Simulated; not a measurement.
# Er2As4Cu2, PBE: a self-consistent calculation at fixed positions

Program: an electronic-structure code (development build), plane waves with its own PAW datasets. The cell is strained, with displaced atoms. It was generated, and needn't be a real material.

## Input

Lengths are in Å, energies in eV and positions fractional. Keys for the starting density, mixing and convergence are left out.

```yaml
crystal:
  lattice:
    - [3.88546, 0.060387, 0.093445]
    - [0.060387, 3.90966, 0.084463]
    - [0.236986, 0.214207, 9.961579]
  atoms:
    - { symbol: Er, position: [0.203712, 0.155883, 0.248217] }
    - { symbol: Er, position: [0.723614, 0.759431, 0.766462] }
    - { symbol: As, position: [0.729967, 0.226647, 0.00536] }
    - { symbol: As, position: [0.242009, 0.799322, 0.013437] }
    - { symbol: As, position: [0.748788, 0.798194, 0.342603] }
    - { symbol: As, position: [0.224462, 0.237112, 0.623119] }
    - { symbol: Cu, position: [0.722132, 0.205767, 0.503144] }
    - { symbol: Cu, position: [0.281468, 0.754426, 0.482924] }
kpoints:
  mp_grid: { grid: [5, 5, 2], shift: [0.0, 0.0, 0.5] }
magnetization:
  spin_polarized: false
scf:
  occupations: { method: methfessel_paxton, width: 0.0161 }
  lower_state_search: "off"
hamiltonian:
  pseudopotentials: { kind: paw }
  xc: pbe
basis:
  ecutwfc: 420
```

## Result

- Free energy: -56850.3955 eV per cell, -7106.2994 eV per atom (its zero depends on the PAW datasets)
- Energy extrapolated to zero smearing: -56850.3953 eV per cell
- Valence electrons: 142
- k-points at the start of the run: 25
- Spin: not polarised

Electrons near each atom are the smooth valence density's integral over a sphere (radii in Å: Er 1.40, As 1.40, Cu 1.40). The spheres may overlap, only waves up to 11 Å⁻¹ are summed, and the values aren't ionic charges.

| Atom | Electrons |
|---|---|
| Er 1 | 20.27 |
| Er 2 | 19.97 |
| As 3 | 14.04 |
| As 4 | 14.08 |
| As 5 | 14.54 |
| As 6 | 14.43 |
| Cu 7 | 19.04 |
| Cu 8 | 19.01 |

Long-wave Fourier components of the smooth valence density, as the integral over the cell of the density times exp(-iG·r), in electrons:

| h k l | d, Å | Re | Im |
|---|---|---|---|
| 0 0 1 | 9.946 | -23.9 | -5.41 |
| 0 0 2 | 4.973 | 17.7 | 2.31 |
| 0 1 0 | 3.906 | 25.0 | 2.50 |
| 1 0 0 | 3.881 | -2.98 | 0.58 |
| 0 1 1 | 3.688 | -12.3 | -8.01 |
| 1 0 1 | 3.674 | -13.4 | -2.70 |
| 0 1 -1 | 3.585 | 8.08 | 13.2 |
| 1 0 -1 | 3.559 | 20.1 | 8.70 |
| 0 0 3 | 3.316 | 3.95 | -0.85 |
| 0 1 2 | 3.136 | -26.9 | -5.30 |
| 1 0 2 | 3.131 | -28.5 | -6.85 |
| 0 1 -2 | 3.011 | 23.5 | -7.73 |
| 1 0 -2 | 2.992 | 11.9 | -1.15 |
| 1 1 0 | 2.794 | 3.83 | -8.57 |

This state isn't known to be the ground state. Spin polarisation was switched off, and a magnetic state may lie much lower.
